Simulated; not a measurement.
# Li2CaF8Hf, PBE: a self-consistent calculation at fixed positions

Program: an electronic-structure code (development build), plane waves with its own PAW datasets. The cell is strained, with displaced atoms. It was generated, and needn't be a real material.

## Input

Lengths are in Å, energies in eV and positions fractional. Keys for the starting density, mixing and convergence are left out.

```yaml
crystal:
  lattice:
    - [0.002042, 5.155893, 0.003416]
    - [5.153979, 0.002042, -0.001862]
    - [2.57993, 2.575447, -5.309128]
  atoms:
    - { symbol: Li, position: [0.50635, 0.511559, 0.997292] }
    - { symbol: Ca, position: [0.986696, 0.975899, 0.012925] }
    - { symbol: F, position: [0.537261, 0.693389, 0.189314] }
    - { symbol: F, position: [0.291838, 0.726646, 0.829145] }
    - { symbol: F, position: [0.256463, 0.078002, 0.20434] }
    - { symbol: F, position: [0.861933, 0.470283, 0.824046] }
    - { symbol: F, position: [0.030137, 0.617405, 0.351369] }
    - { symbol: F, position: [0.376894, 0.39143, 0.656999] }
    - { symbol: F, position: [0.642162, 0.031634, 0.371051] }
    - { symbol: F, position: [0.987227, 0.006306, 0.632738] }
    - { symbol: Hf, position: [0.233606, 0.747768, 0.495875] }
    - { symbol: Li, position: [0.753753, 0.229823, 0.502802] }
kpoints:
  mp_grid: { grid: [4, 4, 4], shift: [0.5, 0.5, 0.5] }
magnetization:
  spin_polarized: false
scf:
  occupations: { method: fermi_dirac }
  lower_state_search: "off"
hamiltonian:
  pseudopotentials: { kind: paw }
  xc: pbe
basis:
  ecutwfc: 420
```

## Result

- Free energy: -24434.0640 eV per cell, -2036.1720 eV per atom (its zero depends on the PAW datasets)
- Energy extrapolated to zero smearing: -24434.0640 eV per cell
- Valence electrons: 98
- k-points at the start of the run: 32
- Spin: not polarised

Electrons near each atom are the smooth valence density's integral over a sphere (radii in Å: Li 1.40, Ca 1.40, F 0.96, Hf 1.40). The spheres may overlap, only waves up to 11 Å⁻¹ are summed, and the values aren't ionic charges.

| Atom | Electrons |
|---|---|
| Li 1 | 3.77 |
| Ca 2 | 8.47 |
| F 3 | 6.78 |
| F 4 | 6.75 |
| F 5 | 6.82 |
| F 6 | 6.76 |
| F 7 | 6.82 |
| F 8 | 6.76 |
| F 9 | 6.75 |
| F 10 | 6.78 |
| Hf 11 | 24.62 |
| Li 12 | 3.58 |

Long-wave Fourier components of the smooth valence density, as its integral over the cell times exp(-iG·r), in electrons:

| h k l | d, Å | Re | Im |
|---|---|---|---|
| 0 0 1 | 5.310 | -20.3 | -1.51 |
| 1 0 0 | 4.641 | 7.34 | -24.5 |
| 0 1 1 | 4.638 | 4.34 | -23.7 |
| 1 0 1 | 4.636 | 0.62 | 23.3 |
| 0 1 0 | 4.635 | 4.18 | 27.2 |
| 1 1 1 | 3.647 | -14.7 | -3.74 |
| 1 -1 0 | 3.644 | -14.7 | -1.58 |
| 1 1 0 | 3.007 | 27.4 | 2.64 |
| 1 -1 -1 | 3.006 | 23.1 | -2.78 |
| 1 1 2 | 3.005 | 21.4 | 2.51 |
| 1 -1 1 | 3.002 | 22.9 | 1.33 |
| 1 0 -1 | 2.920 | -3.15 | 7.88 |
| 0 1 2 | 2.919 | -1.66 | 5.29 |
| 0 1 -1 | 2.917 | -5.31 | -1.28 |

This state isn't known to be the ground state.
